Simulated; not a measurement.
# LiNb2, a composed functional: a self-consistent calculation at fixed positions

Program: an electronic-structure code (development build), plane waves with its own PAW datasets. The cell is a known structure type with other elements put in, at an estimated volume. It was generated, and needn't be a real material.

## Input

Lengths are in Å, energies in eV and positions fractional. Keys for the starting density, mixing and convergence are left out.

```yaml
crystal:
  lattice:
    - [0.0, 2.77144831, 2.77144831]
    - [2.77144831, 0.0, 2.77144831]
    - [2.77144831, 2.77144831, 0.0]
  atoms:
    - { symbol: Li, position: [0.0, 0.0, 0.0] }
    - { symbol: Nb, position: [0.25, 0.25, 0.25] }
    - { symbol: Nb, position: [0.75, 0.75, 0.75] }
kpoints:
  mp_grid: { grid: [6, 6, 6], shift: [0.0, 0.0, 0.0] }
magnetization:
  spin_polarized: false
scf:
  occupations: { method: gaussian, width: 0.2273 }
hamiltonian:
  pseudopotentials: { kind: paw }
  xc:
    exchange: { pbe: { weight: 1.0, kappa: 1.15, mu: 0.2055 } }
    correlation: { pbesol: 1.0 }
basis:
  ecutwfc: 420
```

## Result

- Free energy: -9310.4153 eV per cell, -3103.4718 eV per atom (its zero depends on the PAW datasets)
- Energy extrapolated to zero smearing: -9310.3799 eV per cell
- Valence electrons: 29
- k-points at the start of the run: 16
- Spin: not polarised

Electrons near each atom are the smooth valence density's integral over a sphere (radii in Å: Li 1.40, Nb 1.40). The spheres may overlap, only waves up to 11 Å⁻¹ are summed, and the values aren't ionic charges.

| Atom | Electrons |
|---|---|
| Li 1 | 4.50 |
| Nb 2 | 11.68 |
| Nb 3 | 11.68 |

Long-wave Fourier components of the smooth valence density, as its integral over the cell times exp(-iG·r), in electrons:

| h k l | d, Å | Re | Im |
|---|---|---|---|
| 0 0 1 | 3.200 | 2.00 | 0.00 |
| 0 1 0 | 3.200 | 2.00 | 0.00 |
| 1 0 0 | 3.200 | 2.00 | 0.00 |
| 1 1 1 | 3.200 | 2.00 | 0.00 |
| 0 1 1 | 2.771 | -10.5 | 0.00 |
| 1 0 1 | 2.771 | -10.5 | 0.00 |
| 1 1 0 | 2.771 | -10.5 | 0.00 |
| 0 1 -1 | 1.960 | 8.60 | 0.00 |
| 1 0 -1 | 1.960 | 8.60 | 0.00 |
| 1 1 2 | 1.960 | 8.60 | 0.00 |
| 1 2 1 | 1.960 | 8.60 | 0.00 |
| 1 -1 0 | 1.960 | 8.60 | 0.00 |
| 2 1 1 | 1.960 | 8.60 | 0.00 |
| 0 1 2 | 1.671 | 1.27 | 0.00 |

This state isn't known to be the ground state.
